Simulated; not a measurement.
# SnLuPd2, PBE0: a self-consistent calculation at fixed positions

Program: an electronic-structure code (development build), plane waves with its own PAW datasets. The cell is strained, with displaced atoms. It was generated, and needn't be a real material.

## Input

Lengths are in Å, energies in eV and positions fractional. Keys for the starting density, mixing and convergence are left out.

```yaml
crystal:
  lattice:
    - [-0.009266, 3.385094, 3.360429]
    - [3.312731, 0.001444, 3.349719]
    - [3.248566, 3.310219, 0.065608]
  atoms:
    - { symbol: Sn, position: [0.496525, 0.507454, 0.526573], spin: 0.0 }
    - { symbol: Lu, position: [0.994036, 0.005473, 0.023832], spin: 0.0 }
    - { symbol: Pd, position: [0.265944, 0.250619, 0.257093], spin: 1.0 }
    - { symbol: Pd, position: [0.72, 0.811441, 0.688009], spin: 1.0 }
kpoints:
  mp_grid: { grid: [3, 3, 3], shift: [0, 0, 0] }
magnetization:
  spin_polarized: true
scf:
  occupations: { method: fermi_dirac }
hamiltonian:
  pseudopotentials: { kind: paw }
  xc: pbe0
basis:
  ecutwfc: 420
```

## Result

The hybrid ran on the mesh above. Its free energy and density were then corrected to a 5×5×5 mesh, by adding the change that a PBE run showed between the two meshes.

- Free energy: -34710.6817 eV per cell, -8677.6704 eV per atom (its zero depends on the PAW datasets)
- Valence electrons: 75
- k-points at the start of the run: 14
- Spin: collinear
- Total spin moment of the cell: about 0.1 μB

Electrons near each atom are the smooth valence density's integral over a sphere (radii in Å: Sn 1.40, Lu 1.40, Pd 1.40). The spheres may overlap, only waves up to 11 Å⁻¹ are summed, and the values aren't ionic charges. The spin moments are the program's own, from other spheres that don't overlap.

| Atom | Electrons | Spin moment, μB |
|---|---|---|
| Sn 1 | 12.38 | 0.01 |
| Lu 2 | 23.00 | 0.00 |
| Pd 3 | 17.46 | 0.01 |
| Pd 4 | 17.53 | 0.01 |

Long-wave Fourier components of the smooth valence density, as its integral over the cell times exp(-iG·r), in electrons:

| h k l | d, Å | Re | Im |
|---|---|---|---|
| 1 0 0 | 3.866 | 5.63 | 0.33 |
| 1 1 1 | 3.853 | 14.3 | -0.87 |
| 0 1 0 | 3.851 | 14.8 | -1.22 |
| 0 0 1 | 3.752 | 3.70 | -2.31 |
| 1 0 1 | 3.346 | 3.79 | -8.48 |
| 1 1 0 | 3.321 | 2.09 | 3.65 |
| 0 1 1 | 3.284 | 1.28 | -4.63 |
| 2 1 1 | 2.385 | 38.7 | -1.50 |
| 1 -1 0 | 2.370 | 38.0 | 5.66 |
| 1 2 1 | 2.355 | 38.7 | -7.30 |
| 0 1 -1 | 2.330 | 36.1 | -3.62 |
| 1 1 2 | 2.318 | 36.0 | -3.11 |
| 1 0 -1 | 2.316 | 38.0 | 1.50 |
| 2 0 1 | 2.035 | 14.6 | 1.60 |

This state isn't known to be the ground state.
